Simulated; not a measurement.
# Cu6Se4Na2, r2SCAN with spin-orbit coupling: a self-consistent calculation at fixed positions

Program: an electronic-structure code (development build), plane waves with its own PAW datasets. The cell is a known structure type with other elements put in, at an estimated volume. It was generated, and needn't be a real material.

## Input

Lengths are in Å, energies in eV and positions fractional. Keys for the starting density, mixing and convergence are left out.

```yaml
crystal:
  lattice:
    - [0.0, 3.880233, 0.0]
    - [7.263392, -1.940117, 0.0]
    - [3.208184, 0.0, -7.378333]
  atoms:
    - { symbol: Cu, position: [0.0606, 0.1212, 0.5979] }
    - { symbol: Cu, position: [0.9394, 0.8788, 0.4021] }
    - { symbol: Se, position: [0.1953, 0.3906, 0.3153] }
    - { symbol: Se, position: [0.8047, 0.6094, 0.6847] }
    - { symbol: Cu, position: [0.6884, 0.3768, 0.5735] }
    - { symbol: Cu, position: [0.3116, 0.6232, 0.4265] }
    - { symbol: Na, position: [0.1346, 0.2692, 0.9567] }
    - { symbol: Na, position: [0.8654, 0.7308, 0.0433] }
    - { symbol: Cu, position: [0.5964, 0.1928, 0.3564] }
    - { symbol: Cu, position: [0.4036, 0.8072, 0.6436] }
    - { symbol: Se, position: [0.5204, 0.0408, 0.7605] }
    - { symbol: Se, position: [0.4796, 0.9592, 0.2395] }
kpoints:
  mp_grid: { grid: [5, 3, 3], shift: [0.0, 0.0, 0.0] }
magnetization:
  noncollinear: true
  spin_orbit: true
scf:
  occupations: { method: fermi_dirac, width: 0.1026 }
hamiltonian:
  pseudopotentials: { kind: paw_fr }
  xc: r2scan
basis:
  ecutwfc: 500
```

## Result

- Free energy: -64657.8260 eV per cell, -5388.1522 eV per atom (its zero depends on the PAW datasets)
- Energy extrapolated to zero smearing: -64657.8194 eV per cell
- Valence electrons: 196
- k-points at the start of the run: 23
- Spin: spinor wavefunctions, with every site's spin moment under 0.01 μB

Electrons near each atom are the smooth valence density's integral over a sphere (radii in Å: Cu 1.40, Se 1.40, Na 1.40). The spheres may overlap, only waves up to 11 Å⁻¹ are summed, and the values aren't ionic charges.

| Atom | Electrons |
|---|---|
| Cu 1 | 19.00 |
| Cu 2 | 19.00 |
| Se 3 | 15.38 |
| Se 4 | 15.38 |
| Cu 5 | 18.93 |
| Cu 6 | 18.93 |
| Na 7 | 8.15 |
| Na 8 | 8.15 |
| Cu 9 | 18.92 |
| Cu 10 | 18.92 |
| Se 11 | 15.45 |
| Se 12 | 15.45 |

Long-wave Fourier components of the smooth valence density, as its integral over the cell times exp(-iG·r), in electrons:

| h k l | d, Å | Re | Im |
|---|---|---|---|
| 0 0 1 | 7.378 | -78.1 | 0.00 |
| 0 1 0 | 6.661 | 16.7 | 0.00 |
| 0 1 1 | 6.365 | -3.14 | 0.00 |
| 0 1 -1 | 4.184 | 7.82 | 0.00 |
| 0 1 2 | 3.966 | -10.7 | 0.00 |
| 1 -1 0 | 3.725 | -15.3 | 0.00 |
| 1 0 0 | 3.725 | -15.3 | 0.00 |
| 0 0 2 | 3.689 | -6.76 | 0.00 |
| 0 2 1 | 3.626 | 19.8 | 0.00 |
| 1 -1 -1 | 3.486 | -6.21 | 0.00 |
| 1 0 1 | 3.486 | -6.21 | 0.00 |
| 0 2 0 | 3.330 | -9.27 | 0.00 |
| 1 0 -1 | 3.186 | 19.0 | 0.00 |
| 1 -1 1 | 3.186 | 19.0 | 0.00 |

This state isn't known to be the ground state.
